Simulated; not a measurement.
# I6Rb2Te, r2SCAN with spin-orbit coupling: a self-consistent calculation at fixed positions

Program: an electronic-structure code (development build), plane waves with its own PAW datasets. The cell is a known structure type with other elements put in, then strained and with its atoms displaced. It was generated, and needn't be a real material.

## Input

Lengths are in Å, energies in eV and positions fractional. Keys for the starting density, mixing and convergence are left out.

```yaml
crystal:
  lattice:
    - [0.015535, 5.67399, 5.815987]
    - [5.762867, 0.039969, 5.791552]
    - [5.798286, 5.684974, 0.00455]
  atoms:
    - { symbol: I, position: [0.754585, 0.252013, 0.247086] }
    - { symbol: I, position: [0.250203, 0.745896, 0.254006] }
    - { symbol: I, position: [0.250957, 0.743481, 0.756541] }
    - { symbol: I, position: [0.74748, 0.250208, 0.754684] }
    - { symbol: I, position: [0.245204, 0.259815, 0.739887] }
    - { symbol: I, position: [0.751336, 0.749037, 0.25272] }
    - { symbol: Rb, position: [0.252796, 0.246377, 0.250839] }
    - { symbol: Rb, position: [0.75638, 0.746278, 0.750116] }
    - { symbol: Te, position: [0.0072, 0.000275, 0.000293] }
kpoints:
  mp_grid: { grid: [3, 3, 3], shift: [0.0, 0.0, 0.5] }
magnetization:
  noncollinear: true
  spin_orbit: true
scf:
  occupations: { method: fermi_dirac }
hamiltonian:
  pseudopotentials: { kind: paw_fr }
  xc: r2scan
basis:
  ecutwfc: 500
```

## Result

- Free energy: -58635.1820 eV per cell, -6515.0202 eV per atom (its zero depends on the PAW datasets)
- Energy extrapolated to zero smearing: -58635.1817 eV per cell
- Valence electrons: 136
- k-points at the start of the run: 14
- Spin: spinor wavefunctions, with every site's spin moment under 0.01 μB

Electrons near each atom are the smooth valence density's integral over a sphere (radii in Å: I 1.40, Rb 1.40, Te 1.40). The spheres may overlap, only waves up to 11 Å⁻¹ are summed, and the values aren't ionic charges.

| Atom | Electrons |
|---|---|
| I 1 | 15.11 |
| I 2 | 15.12 |
| I 3 | 15.10 |
| I 4 | 15.11 |
| I 5 | 15.10 |
| I 6 | 15.10 |
| Rb 7 | 7.44 |
| Rb 8 | 7.44 |
| Te 9 | 13.93 |

Long-wave Fourier components of the smooth valence density, as its integral over the cell times exp(-iG·r), in electrons:

| h k l | d, Å | Re | Im |
|---|---|---|---|
| 1 1 1 | 6.656 | 14.5 | -0.62 |
| 0 0 1 | 6.648 | 13.6 | -0.06 |
| 1 0 0 | 6.631 | 14.7 | -0.59 |
| 0 1 0 | 6.593 | 11.6 | -0.01 |
| 1 1 0 | 5.801 | 28.5 | 0.42 |
| 0 1 1 | 5.773 | 28.5 | -0.98 |
| 1 0 1 | 5.659 | 28.2 | 0.54 |
| 1 0 -1 | 4.099 | -2.62 | 0.54 |
| 1 2 1 | 4.085 | -2.63 | 0.25 |
| 2 1 1 | 4.061 | -2.67 | -2.72 |
| 1 1 2 | 4.059 | -2.68 | 1.56 |
| 0 1 -1 | 4.041 | -2.58 | 1.21 |
| 1 -1 0 | 4.023 | -2.71 | 0.80 |
| 2 1 0 | 3.494 | 11.1 | -0.97 |

This state isn't known to be the ground state.
